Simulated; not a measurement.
# C3Mo2Ho2, PBE +U: a self-consistent calculation at fixed positions

Program: an electronic-structure code (development build), plane waves with its own PAW datasets. The cell is strained, with displaced atoms. It was generated, and needn't be a real material.

## Input

Lengths are in Å, energies in eV and positions fractional. Keys for the starting density, mixing and convergence are left out.

```yaml
crystal:
  lattice:
    - [0.009581, 3.391605, -0.012301]
    - [5.819975, -1.679043, -0.089219]
    - [2.176788, 0.025515, -5.343123]
  atoms:
    - { symbol: C, position: [0.73246, 0.544601, 0.746036] }
    - { symbol: C, position: [0.182322, 0.47065, 0.271902] }
    - { symbol: C, position: [0.0604, 0.022538, 0.982774] }
    - { symbol: Mo, position: [0.146326, 0.321118, 0.671653], spin: 2.0 }
    - { symbol: Mo, position: [0.828409, 0.703044, 0.321398], spin: 2.0 }
    - { symbol: Ho, position: [0.391545, 0.791879, 0.825535], spin: 4.0 }
    - { symbol: Ho, position: [0.590801, 0.205181, 0.187012], spin: 4.0 }
kpoints:
  mp_grid: { grid: [6, 4, 4], shift: [0.0, 0.0, 0.0] }
magnetization:
  spin_polarized: true
scf:
  occupations: { method: tetrahedron }
hamiltonian:
  pseudopotentials: { kind: paw }
  xc: pbe
  hubbard:
    projectors: all-electron-ortho-atomic
    sites: [{ species: Ho, l: f, u_eff: 2.8 }]
basis:
  ecutwfc: 420
```

## Result

- Free energy: -33303.6803 eV per cell, -4757.6686 eV per atom (its zero depends on the PAW datasets)
- Valence electrons: 82
- k-points at the start of the run: 52
- Spin: collinear
- Total spin moment of the cell: about 8.0 μB

Electrons near each atom are the smooth valence density's integral over a sphere (radii in Å: C 1.06, Mo 1.40, Ho 1.40). The spheres may overlap, only waves up to 11 Å⁻¹ are summed, and the values aren't ionic charges. The spin moments are the program's own, from other spheres that don't overlap.

| Atom | Electrons | Spin moment, μB |
|---|---|---|
| C 1 | 3.75 | -0.01 |
| C 2 | 3.79 | -0.01 |
| C 3 | 3.93 | -0.01 |
| Mo 4 | 12.92 | -0.01 |
| Mo 5 | 12.76 | -0.03 |
| Ho 6 | 19.01 | 3.93 |
| Ho 7 | 18.96 | 3.93 |

Long-wave Fourier components of the smooth valence density, as the integral over the cell of the density times exp(-iG·r), in electrons:

| h k l | d, Å | Re | Im |
|---|---|---|---|
| 0 1 0 | 5.358 | -1.97 | 0.57 |
| 0 0 1 | 5.307 | 7.59 | -0.40 |
| 0 1 1 | 4.837 | -2.19 | -0.39 |
| 1 0 0 | 3.236 | -10.7 | -1.34 |
| 1 -1 0 | 3.231 | -9.53 | -0.03 |
| 0 1 -1 | 3.195 | 20.8 | 1.78 |
| 1 0 1 | 2.931 | 10.2 | -0.78 |
| 1 -1 -1 | 2.908 | 10.7 | -1.09 |
| 0 2 1 | 2.891 | -21.6 | 0.27 |
| 0 1 2 | 2.867 | -24.7 | 1.34 |
| 0 2 0 | 2.679 | -25.3 | 0.18 |
| 0 0 2 | 2.653 | -25.5 | 1.84 |
| 1 -1 1 | 2.632 | -28.7 | -1.63 |
| 1 0 -1 | 2.621 | -28.6 | -2.44 |

This state isn't known to be the ground state. An open f shell has many self-consistent states, and a run often ends in a higher one.
